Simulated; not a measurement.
# Fe2LuPb2, r2SCAN: a self-consistent calculation at fixed positions

Program: an electronic-structure code (development build), plane waves with its own PAW datasets. The cell is a known structure type with other elements put in, at an estimated volume. It was generated, and needn't be a real material.

## Input

Lengths are in Å, energies in eV and positions fractional. Keys for the starting density, mixing and convergence are left out.

```yaml
crystal:
  lattice:
    - [0.0, 4.272668, 0.0]
    - [4.272668, 0.0, 0.0]
    - [2.136334, 2.136334, -5.67084]
  atoms:
    - { symbol: Fe, position: [0.75, 0.25, 0.5] }
    - { symbol: Fe, position: [0.25, 0.75, 0.5] }
    - { symbol: Lu, position: [0.0, 0.0, 0.0] }
    - { symbol: Pb, position: [0.375, 0.375, 0.25] }
    - { symbol: Pb, position: [0.625, 0.625, 0.75] }
kpoints:
  mp_grid: { grid: [5, 5, 3], shift: [0.0, 0.0, 0.0] }
magnetization:
  spin_polarized: false
scf:
  occupations: { method: fermi_dirac, width: 0.0315 }
  lower_state_search: "off"
hamiltonian:
  pseudopotentials: { kind: paw }
  xc: r2scan
basis:
  ecutwfc: 500
```

## Result

- Free energy: -47553.7623 eV per cell, -9510.7525 eV per atom (its zero depends on the PAW datasets)
- Energy extrapolated to zero smearing: -47553.7502 eV per cell
- Valence electrons: 85
- k-points at the start of the run: 24
- Spin: not polarised

Electrons near each atom are the smooth valence density's integral over a sphere (radii in Å: Fe 1.40, Lu 1.40, Pb 1.40). The spheres may overlap, only waves up to 11 Å⁻¹ are summed, and the values aren't ionic charges.

| Atom | Electrons |
|---|---|
| Fe 1 | 15.68 |
| Fe 2 | 15.68 |
| Lu 3 | 22.65 |
| Pb 4 | 12.42 |
| Pb 5 | 12.42 |

Long-wave Fourier components of the smooth valence density, as its integral over the cell times exp(-iG·r), in electrons:

| h k l | d, Å | Re | Im |
|---|---|---|---|
| 0 0 1 | 5.671 | -7.11 | 0.00 |
| 0 1 0 | 3.998 | 6.07 | 0.00 |
| 0 1 1 | 3.998 | 6.07 | 0.00 |
| 1 0 0 | 3.998 | 6.07 | 0.00 |
| 1 0 1 | 3.998 | 6.07 | 0.00 |
| 1 1 1 | 3.021 | 9.27 | 0.00 |
| 1 -1 0 | 3.021 | 9.26 | 0.00 |
| 0 0 2 | 2.835 | 24.4 | 0.00 |
| 0 1 2 | 2.831 | 26.4 | 0.00 |
| 0 1 -1 | 2.831 | 26.4 | 0.00 |
| 1 0 2 | 2.831 | 26.4 | 0.00 |
| 1 0 -1 | 2.831 | 26.4 | 0.00 |
| 1 1 0 | 2.666 | 37.2 | 0.00 |
| 1 1 2 | 2.666 | 37.2 | 0.00 |

This state isn't known to be the ground state.
